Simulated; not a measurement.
# Mn4O8H4, a composed functional: a self-consistent calculation at fixed positions

Program: an electronic-structure code (development build), plane waves with its own PAW datasets. The cell matches entry 9009774 of the Crystallography Open Database, at 0.997 times its volume per atom.

## Input

Lengths are in Å, energies in eV and positions fractional. Keys for the starting density, mixing and convergence are left out.

```yaml
crystal:
  lattice:
    - [5.29774838, 0.0, 0.0]
    - [0.0, 5.2707802, 0.0]
    - [-2.18683941, 0.0, 4.82533585]
  atoms:
    - { symbol: Mn, position: [0.76316, 0.01033, 0.75464] }
    - { symbol: Mn, position: [0.23684, 0.51033, 0.74536] }
    - { symbol: Mn, position: [0.23684, 0.98967, 0.24536] }
    - { symbol: Mn, position: [0.76316, 0.48967, 0.25464] }
    - { symbol: O, position: [0.8752, 0.1256, 0.1206] }
    - { symbol: O, position: [0.1248, 0.6256, 0.3794] }
    - { symbol: O, position: [0.1248, 0.8744, 0.8794] }
    - { symbol: O, position: [0.8752, 0.3744, 0.6206] }
    - { symbol: O, position: [0.3749, 0.1238, 0.6279] }
    - { symbol: O, position: [0.6251, 0.6238, 0.8721] }
    - { symbol: O, position: [0.6251, 0.8762, 0.3721] }
    - { symbol: O, position: [0.3749, 0.3762, 0.1279] }
    - { symbol: H, position: [0.284, 0.027, 0.725] }
    - { symbol: H, position: [0.716, 0.527, 0.775] }
    - { symbol: H, position: [0.716, 0.973, 0.275] }
    - { symbol: H, position: [0.284, 0.473, 0.225] }
kpoints:
  mp_grid: { grid: [4, 4, 4], shift: [0.5, 0.0, 0.5] }
magnetization:
  spin_polarized: false
scf:
  occupations: { method: fermi_dirac }
  lower_state_search: "off"
hamiltonian:
  pseudopotentials: { kind: paw }
  xc: { exchange: r2scan, correlation: pbesol }
basis:
  ecutwfc: 500
```

## Result

- Free energy: -20252.9141 eV per cell, -1265.8071 eV per atom (its zero depends on the PAW datasets)
- Energy extrapolated to zero smearing: -20252.6473 eV per cell
- Valence electrons: 112
- k-points at the start of the run: 24
- Spin: not polarised

Electrons near each atom are the smooth valence density's integral over a sphere (radii in Å: Mn 1.40, O 0.95, H 0.66). The spheres may overlap, only waves up to 11 Å⁻¹ are summed, and the values aren't ionic charges.

| Atom | Electrons |
|---|---|
| Mn 1 | 15.10 |
| Mn 2 | 15.10 |
| Mn 3 | 15.10 |
| Mn 4 | 15.10 |
| O 5 | 5.73 |
| O 6 | 5.73 |
| O 7 | 5.73 |
| O 8 | 5.73 |
| O 9 | 5.92 |
| O 10 | 5.92 |
| O 11 | 5.92 |
| O 12 | 5.92 |
| H 13 | 1.05 |
| H 14 | 1.05 |
| H 15 | 1.05 |
| H 16 | 1.05 |

Long-wave Fourier components of the smooth valence density, as its integral over the cell times exp(-iG·r), in electrons:

| h k l | d, Å | Re | Im |
|---|---|---|---|
| 1 0 0 | 4.825 | 3.63 | 0.00 |
| 1 1 0 | 3.559 | 2.61 | 0.00 |
| 1 -1 0 | 3.559 | -2.61 | 0.00 |
| 0 1 1 | 3.559 | 1.27 | 0.00 |
| 0 1 -1 | 3.559 | 1.27 | 0.00 |
| 1 1 -1 | 3.401 | 41.8 | 0.00 |
| 1 -1 -1 | 3.401 | 41.8 | 0.00 |
| 1 0 -2 | 2.637 | 1.23 | 0.00 |
| 0 2 0 | 2.635 | 39.3 | 0.00 |
| 1 1 1 | 2.521 | -12.4 | 0.00 |
| 1 -1 1 | 2.521 | -12.4 | 0.00 |
| 2 0 0 | 2.413 | -36.4 | 0.00 |
| 0 0 2 | 2.413 | -36.7 | 0.00 |
| 2 1 -1 | 2.358 | 6.16 | 0.00 |

This state isn't known to be the ground state.
